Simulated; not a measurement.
# Fe2O4Co2, PBE: a self-consistent calculation at fixed positions

Program: an electronic-structure code (development build), plane waves with its own PAW datasets. The cell is a known structure type with other elements put in, at an estimated volume. It was generated, and needn't be a real material.

## Input

Lengths are in Å, energies in eV and positions fractional. Keys for the starting density, mixing and convergence are left out.

```yaml
crystal:
  lattice:
    - [1.421723, 2.462496, 0.0]
    - [-1.421723, 2.462496, 0.0]
    - [0.0, 0.0, 11.597406]
  atoms:
    - { symbol: Fe, position: [0.0, 0.0, 0.0] }
    - { symbol: Fe, position: [0.0, 0.0, 0.5] }
    - { symbol: O, position: [0.3333, 0.3334, 0.0833] }
    - { symbol: O, position: [0.6666, 0.6667, 0.5833] }
    - { symbol: O, position: [0.3333, 0.3334, 0.4167] }
    - { symbol: O, position: [0.6667, 0.6667, 0.9167] }
    - { symbol: Co, position: [0.3333, 0.3334, 0.25] }
    - { symbol: Co, position: [0.6666, 0.6667, 0.75] }
kpoints:
  mp_grid: { grid: [7, 7, 2], shift: [0.0, 0.0, 0.0] }
magnetization:
  spin_polarized: false
scf:
  occupations: { method: fermi_dirac, width: 0.0154 }
  lower_state_search: "off"
hamiltonian:
  pseudopotentials: { kind: paw }
  xc: pbe
basis:
  ecutwfc: 420
```

## Result

- Free energy: -21478.6934 eV per cell, -2684.8367 eV per atom (its zero depends on the PAW datasets)
- Energy extrapolated to zero smearing: -21478.6803 eV per cell
- Valence electrons: 90
- k-points at the start of the run: 50
- Spin: not polarised

Electrons near each atom are the smooth valence density's integral over a sphere (radii in Å: Fe 1.40, O 0.95, Co 1.39). The spheres may overlap, only waves up to 11 Å⁻¹ are summed, and the values aren't ionic charges.

| Atom | Electrons |
|---|---|
| Fe 1 | 17.11 |
| Fe 2 | 17.11 |
| O 3 | 5.74 |
| O 4 | 5.74 |
| O 5 | 5.74 |
| O 6 | 5.74 |
| Co 7 | 16.60 |
| Co 8 | 16.60 |

Long-wave Fourier components of the smooth valence density, as its integral over the cell times exp(-iG·r), in electrons:

| h k l | d, Å | Re | Im |
|---|---|---|---|
| 0 0 2 | 5.799 | 8.79 | 0.00 |
| 0 0 4 | 2.899 | 38.4 | 0.00 |
| 0 1 0 | 2.462 | 1.34 | 0.01 |
| 1 0 0 | 2.462 | 1.34 | 0.00 |
| 1 1 0 | 2.462 | 1.34 | 0.00 |
| 0 1 1 | 2.409 | -25.4 | 0.01 |
| 0 1 -1 | 2.409 | 25.4 | -0.01 |
| 1 0 1 | 2.409 | -25.4 | -0.01 |
| 1 0 -1 | 2.409 | 25.4 | 0.01 |
| 1 1 1 | 2.409 | 25.4 | 0.00 |
| 1 1 -1 | 2.409 | -25.5 | 0.00 |
| 0 1 2 | 2.267 | 25.9 | 0.00 |
| 0 1 -2 | 2.267 | 25.9 | 0.00 |
| 1 0 2 | 2.267 | 25.9 | 0.00 |

This state isn't known to be the ground state.
